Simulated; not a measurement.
# K4Al4Si4O16F, RPBE: a self-consistent calculation at fixed positions

Program: an electronic-structure code (development build), plane waves with its own PAW datasets. The cell is a crystal's, with a point defect. It was generated, and needn't be a real material.

## Input

Lengths are in Å, energies in eV and positions fractional. Keys for the starting density, mixing and convergence are left out.

```yaml
crystal:
  lattice:
    - [7.957394, 4.661803, 0.085779]
    - [-2.59846, 4.568264, -0.004284]
    - [5.353865, 0.08227, 9.202773]
  atoms:
    - { symbol: K, position: [0.372978, 0.625023, 0.250425] }
    - { symbol: K, position: [0.872543, 0.13153, 0.247784] }
    - { symbol: K, position: [0.112862, 0.883072, 0.755699] }
    - { symbol: K, position: [0.616707, 0.368808, 0.748593] }
    - { symbol: Al, position: [0.131709, 0.527427, 0.065622] }
    - { symbol: Al, position: [0.629104, 0.042385, 0.054176] }
    - { symbol: Al, position: [0.056326, 0.285279, 0.557283] }
    - { symbol: Al, position: [0.554702, 0.779075, 0.559412] }
    - { symbol: Si, position: [0.448697, 0.208494, 0.432797] }
    - { symbol: Si, position: [0.936258, 0.728271, 0.445484] }
    - { symbol: Si, position: [0.355718, 0.960975, 0.943162] }
    - { symbol: Si, position: [0.857695, 0.484198, 0.949442] }
    - { symbol: O, position: [0.04929, 0.621569, 0.234973] }
    - { symbol: O, position: [0.547077, 0.113004, 0.242403] }
    - { symbol: O, position: [0.455569, 0.86802, 0.745854] }
    - { symbol: O, position: [0.966354, 0.372077, 0.738442] }
    - { symbol: O, position: [0.308619, 0.708252, 0.993677] }
    - { symbol: O, position: [0.804045, 0.208746, 0.995569] }
    - { symbol: O, position: [0.052753, 0.548837, 0.501751] }
    - { symbol: O, position: [0.554081, 0.044841, 0.492595] }
    - { symbol: O, position: [0.498289, 0.096462, 0.992937] }
    - { symbol: O, position: [0.993632, 0.60282, 0.996821] }
    - { symbol: O, position: [0.446789, 0.529941, 0.494989] }
    - { symbol: O, position: [0.952877, 0.030187, 0.486941] }
    - { symbol: O, position: [0.2165, 0.18165, 0.988695] }
    - { symbol: O, position: [0.695441, 0.705116, 0.005659] }
    - { symbol: O, position: [0.254283, 0.153916, 0.499805] }
    - { symbol: O, position: [0.754415, 0.655567, 0.491286] }
    - { symbol: F, position: [0.709165, 0.601295, 0.195816] }
kpoints:
  mp_grid: { grid: [3, 4, 2], shift: [0.0, 0.5, 0.0] }
magnetization:
  spin_polarized: false
scf:
  occupations: { method: cold, width: 0.0511 }
  lower_state_search: "off"
hamiltonian:
  pseudopotentials: { kind: paw }
  xc: rpbe
basis:
  ecutwfc: 420
```

## Result

- Free energy: -20833.7813 eV per cell, -718.4063 eV per atom (its zero depends on the PAW datasets)
- Energy extrapolated to zero smearing: -20833.7821 eV per cell
- Valence electrons: 167
- k-points at the start of the run: 12
- Spin: not polarised

Electrons near each atom are the smooth valence density's integral over a sphere (radii in Å: K 1.40, Al 1.40, Si 1.40, O 0.95, F 0.96). The spheres may overlap, only waves up to 11 Å⁻¹ are summed, and the values aren't ionic charges.

| Atom | Electrons |
|---|---|
| K 1 | 7.81 |
| K 2 | 7.81 |
| K 3 | 7.81 |
| K 4 | 7.81 |
| Al 5 | 4.69 |
| Al 6 | 4.80 |
| Al 7 | 5.04 |
| Al 8 | 4.64 |
| Si 9 | 6.20 |
| Si 10 | 6.12 |
| Si 11 | 7.07 |
| Si 12 | 6.10 |
| O 13 | 5.86 |
| O 14 | 5.83 |
| O 15 | 5.82 |
| O 16 | 5.78 |
| O 17 | 5.93 |
| O 18 | 5.86 |
| O 19 | 5.85 |
| O 20 | 5.87 |
| O 21 | 5.89 |
| O 22 | 5.89 |
| O 23 | 5.84 |
| O 24 | 5.91 |
| O 25 | 5.96 |
| O 26 | 5.84 |
| O 27 | 5.89 |
| O 28 | 5.94 |
| F 29 | 6.59 |

Long-wave Fourier components of the smooth valence density, as the integral over the cell of the density times exp(-iG·r), in electrons:

| h k l | d, Å | Re | Im |
|---|---|---|---|
| 0 0 1 | 9.157 | 2.94 | -7.08 |
| 1 0 1 | 8.297 | 6.47 | 3.95 |
| 1 0 0 | 8.175 | -2.49 | 6.29 |
| 1 0 2 | 5.134 | 5.37 | -4.75 |
| 0 1 -1 | 5.054 | -5.30 | -3.08 |
| 0 1 0 | 5.049 | -3.85 | 4.49 |
| 1 0 -1 | 5.047 | -8.54 | 0.02 |
| 2 0 1 | 4.610 | -8.64 | 7.27 |
| 1 1 0 | 4.591 | -7.36 | -4.83 |
| 0 0 2 | 4.578 | 21.6 | -0.61 |
| 1 -1 1 | 4.541 | -6.96 | -6.47 |
| 2 0 2 | 4.149 | -21.6 | 9.20 |
| 1 1 1 | 4.117 | 15.3 | -3.90 |
| 1 1 -1 | 4.092 | -15.6 | -8.30 |

This state isn't known to be the ground state.
